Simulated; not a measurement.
# B4Y2Ir6, a composed functional: a self-consistent calculation at fixed positions

Program: an electronic-structure code (development build), plane waves with its own PAW datasets. The cell is strained, with displaced atoms. It was generated, and needn't be a real material.

## Input

Lengths are in Å, energies in eV and positions fractional. Keys for the starting density, mixing and convergence are left out.

```yaml
crystal:
  lattice:
    - [2.717245, 4.638375, 0.042696]
    - [5.313064, 0.086457, 3.235008]
    - [-0.003011, -0.030808, -6.394293]
  atoms:
    - { symbol: B, position: [0.664727, 0.668511, 0.82896] }
    - { symbol: B, position: [0.64541, 0.695822, 0.345921] }
    - { symbol: B, position: [0.338655, 0.320475, 0.686444] }
    - { symbol: B, position: [0.345421, 0.317463, 0.147675] }
    - { symbol: "Y", position: [0.999737, 0.994715, 0.982772] }
    - { symbol: "Y", position: [0.999851, 0.000616, 0.493865] }
    - { symbol: Ir, position: [0.514198, 0.002829, 0.245947] }
    - { symbol: Ir, position: [0.50266, 0.99412, 0.745826] }
    - { symbol: Ir, position: [0.509914, 0.475324, 0.498586] }
    - { symbol: Ir, position: [0.486513, 0.495651, 0.981248] }
    - { symbol: Ir, position: [0.009993, 0.485447, 0.499572] }
    - { symbol: Ir, position: [0.971296, 0.503268, 0.981412] }
kpoints:
  mp_grid: { grid: [4, 4, 4], shift: [0.5, 0.5, 0.0] }
magnetization:
  spin_polarized: false
scf:
  occupations: { method: fermi_dirac, width: 0.0163 }
  lower_state_search: "off"
hamiltonian:
  pseudopotentials: { kind: paw }
  xc:
    exchange: { pbe: { weight: 1.0, kappa: 0.842, mu: 0.1293 } }
    correlation: lda
basis:
  ecutwfc: 420
```

## Result

- Free energy: -79602.5327 eV per cell, -6633.5444 eV per atom (its zero depends on the PAW datasets)
- Energy extrapolated to zero smearing: -79602.5298 eV per cell
- Valence electrons: 136
- k-points at the start of the run: 32
- Spin: not polarised

Electrons near each atom are the smooth valence density's integral over a sphere (radii in Å: B 1.15, Y 1.40, Ir 1.40). The spheres may overlap, only waves up to 11 Å⁻¹ are summed, and the values aren't ionic charges.

| Atom | Electrons |
|---|---|
| B 1 | 3.39 |
| B 2 | 3.07 |
| B 3 | 3.47 |
| B 4 | 3.11 |
| Y 5 | 8.99 |
| Y 6 | 9.00 |
| Ir 7 | 16.60 |
| Ir 8 | 16.65 |
| Ir 9 | 16.41 |
| Ir 10 | 16.52 |
| Ir 11 | 16.37 |
| Ir 12 | 16.53 |

Long-wave Fourier components of the smooth valence density, as its integral over the cell times exp(-iG·r), in electrons:

| h k l | d, Å | Re | Im |
|---|---|---|---|
| 0 1 -1 | 5.234 | 0.18 | 6.04 |
| 0 0 1 | 5.227 | 0.03 | 4.15 |
| 1 1 0 | 4.654 | -15.8 | 1.63 |
| 1 0 0 | 4.601 | -16.2 | 2.66 |
| 0 1 0 | 4.547 | -14.7 | -2.90 |
| 1 1 -1 | 4.139 | -1.59 | -0.81 |
| 1 0 1 | 4.090 | 0.57 | 1.33 |
| 0 1 -2 | 3.197 | -45.5 | 2.08 |
| 1 2 -1 | 3.078 | -1.60 | 1.29 |
| 1 1 1 | 3.054 | 1.35 | -0.38 |
| 1 0 -1 | 3.045 | -0.86 | 0.32 |
| 1 -1 1 | 3.027 | 1.15 | -0.68 |
| 0 2 -1 | 2.741 | 1.31 | -6.34 |
| 0 1 1 | 2.738 | -0.59 | -0.05 |

This state isn't known to be the ground state.
